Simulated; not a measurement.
# SiCH4, r2SCAN: a self-consistent calculation at fixed positions

Program: an electronic-structure code (development build), plane waves with its own PAW datasets. The system is an isolated atom, molecule or cluster in a periodic box.

## Input

Lengths are in Å, energies in eV and positions fractional. Keys for the starting density, mixing and convergence are left out.

```yaml
crystal:
  lattice:
    - [10.261851, 0.0, 0.0]
    - [0.0, 9.264685, 0.0]
    - [0.0, 0.0, 11.142674]
  atoms:
    - { symbol: Si, position: [0.508870809, 0.489399274, 0.445040251] }
    - { symbol: C, position: [0.477463852, 0.494925924, 0.575389494] }
    - { symbol: H, position: [0.609953223, 0.432027832, 0.390221472] }
    - { symbol: H, position: [0.40486634, 0.547615585, 0.359213771] }
    - { symbol: H, position: [0.560232799, 0.44872064, 0.640786229] }
    - { symbol: H, position: [0.390046777, 0.567972168, 0.627179027] }
kpoints:
  mp_grid: { grid: [1, 1, 1], shift: [0.0, 0.0, 0.0] }
magnetization:
  spin_polarized: false
scf:
  occupations: { method: fixed }
  lower_state_search: "off"
hamiltonian:
  pseudopotentials: { kind: paw }
  xc: r2scan
basis:
  ecutwfc: 500
```

## Result

- Free energy: -950.7548 eV per cell, -158.4591 eV per atom (its zero depends on the PAW datasets)
- Valence electrons: 12
- k-points at the start of the run: 1
- Spin: not polarised

Electrons near each atom are the smooth valence density's integral over a sphere (radii in Å: Si 1.40, C 1.06, H 0.66). The spheres may overlap, only waves up to 11 Å⁻¹ are summed, and the values aren't ionic charges.

| Atom | Electrons |
|---|---|
| Si 1 | 4.78 |
| C 2 | 4.27 |
| H 3 | 0.83 |
| H 4 | 0.70 |
| H 5 | 0.74 |
| H 6 | 0.67 |

Long-wave Fourier components of the smooth valence density, as its integral over the cell times exp(-iG·r), in electrons:

| h k l | d, Å | Re | Im |
|---|---|---|---|
| 0 0 1 | 11.143 | -9.52 | 0.65 |
| 1 0 0 | 10.262 | -10.6 | -0.60 |
| 0 1 0 | 9.265 | -10.8 | -0.37 |
| 1 0 1 | 7.548 | 8.83 | -0.34 |
| 1 0 -1 | 7.548 | 8.04 | 1.17 |
| 0 1 1 | 7.124 | 8.53 | -0.31 |
| 0 1 -1 | 7.124 | 8.67 | 1.00 |
| 1 1 0 | 6.877 | 10.2 | 0.92 |
| 1 -1 0 | 6.877 | 8.87 | 0.22 |
| 1 1 1 | 5.852 | -8.43 | -0.07 |
| 1 1 -1 | 5.852 | -7.76 | -1.35 |
| 1 -1 1 | 5.852 | -7.53 | 0.78 |
| 1 -1 -1 | 5.852 | -6.83 | -0.94 |
| 0 0 2 | 5.571 | 4.01 | -1.13 |

This state isn't known to be the ground state.
